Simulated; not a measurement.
# As6TiAg, r2SCAN with spin-orbit coupling: a self-consistent calculation at fixed positions

Program: an electronic-structure code (development build), plane waves with its own PAW datasets. The cell is a known structure type with other elements put in, at an estimated volume. It was generated, and needn't be a real material.

## Input

Lengths are in Å, energies in eV and positions fractional. Keys for the starting density, mixing and convergence are left out.

```yaml
crystal:
  lattice:
    - [6.100822, 0.0, 0.0]
    - [-2.908815, 5.364065, 0.0]
    - [-0.148713, -3.543478, 5.695792]
  atoms:
    - { symbol: As, position: [0.5802, 0.4397, 0.7236] }
    - { symbol: As, position: [0.4198, 0.5603, 0.2764] }
    - { symbol: Ti, position: [0.5, 0.0, 0.5] }
    - { symbol: As, position: [0.2685, 0.8775, 0.7277] }
    - { symbol: As, position: [0.7315, 0.1225, 0.2723] }
    - { symbol: As, position: [0.8632, 0.1258, 0.7329] }
    - { symbol: As, position: [0.1368, 0.8742, 0.2671] }
    - { symbol: Ag, position: [0.0, 0.0, 0.0] }
kpoints:
  mp_grid: { grid: [4, 4, 3], shift: [0.0, 0.0, 0.5] }
magnetization:
  noncollinear: true
  spin_orbit: true
scf:
  occupations: { method: cold, width: 0.0186 }
hamiltonian:
  pseudopotentials: { kind: paw_fr }
  xc: r2scan
basis:
  ecutwfc: 500
```

## Result

- Free energy: -39262.7145 eV per cell, -4907.8393 eV per atom (its zero depends on the PAW datasets)
- Energy extrapolated to zero smearing: -39262.7146 eV per cell
- Valence electrons: 121
- k-points at the start of the run: 26
- Spin: spinor wavefunctions, with every site's spin moment under 0.01 μB

Electrons near each atom are the smooth valence density's integral over a sphere (radii in Å: As 1.40, Ti 1.40, Ag 1.40). The spheres may overlap, only waves up to 11 Å⁻¹ are summed, and the values aren't ionic charges.

| Atom | Electrons |
|---|---|
| As 1 | 13.99 |
| As 2 | 13.99 |
| Ti 3 | 12.49 |
| As 4 | 13.95 |
| As 5 | 13.95 |
| As 6 | 13.98 |
| As 7 | 13.98 |
| Ag 8 | 18.28 |

Long-wave Fourier components of the smooth valence density, as its integral over the cell times exp(-iG·r), in electrons:

| h k l | d, Å | Re | Im |
|---|---|---|---|
| 0 0 1 | 5.696 | -4.43 | 0.00 |
| 0 1 -1 | 5.109 | -4.10 | 0.00 |
| 1 0 0 | 5.109 | -2.42 | 0.00 |
| 1 -1 0 | 5.028 | 0.67 | 0.00 |
| 0 1 0 | 4.555 | 37.3 | 0.00 |
| 1 0 -1 | 4.554 | 33.5 | 0.00 |
| 1 -1 1 | 4.446 | 34.9 | 0.00 |
| 0 1 -2 | 3.332 | 12.7 | 0.00 |
| 1 0 1 | 3.332 | 18.3 | 0.00 |
| 1 -1 -1 | 3.330 | 13.4 | 0.00 |
| 1 1 -1 | 3.121 | -3.88 | 0.00 |
| 1 -2 1 | 3.050 | -7.83 | 0.00 |
| 2 -1 0 | 3.049 | -10.6 | 0.00 |
| 0 1 1 | 2.890 | 12.1 | 0.00 |

This state isn't known to be the ground state.
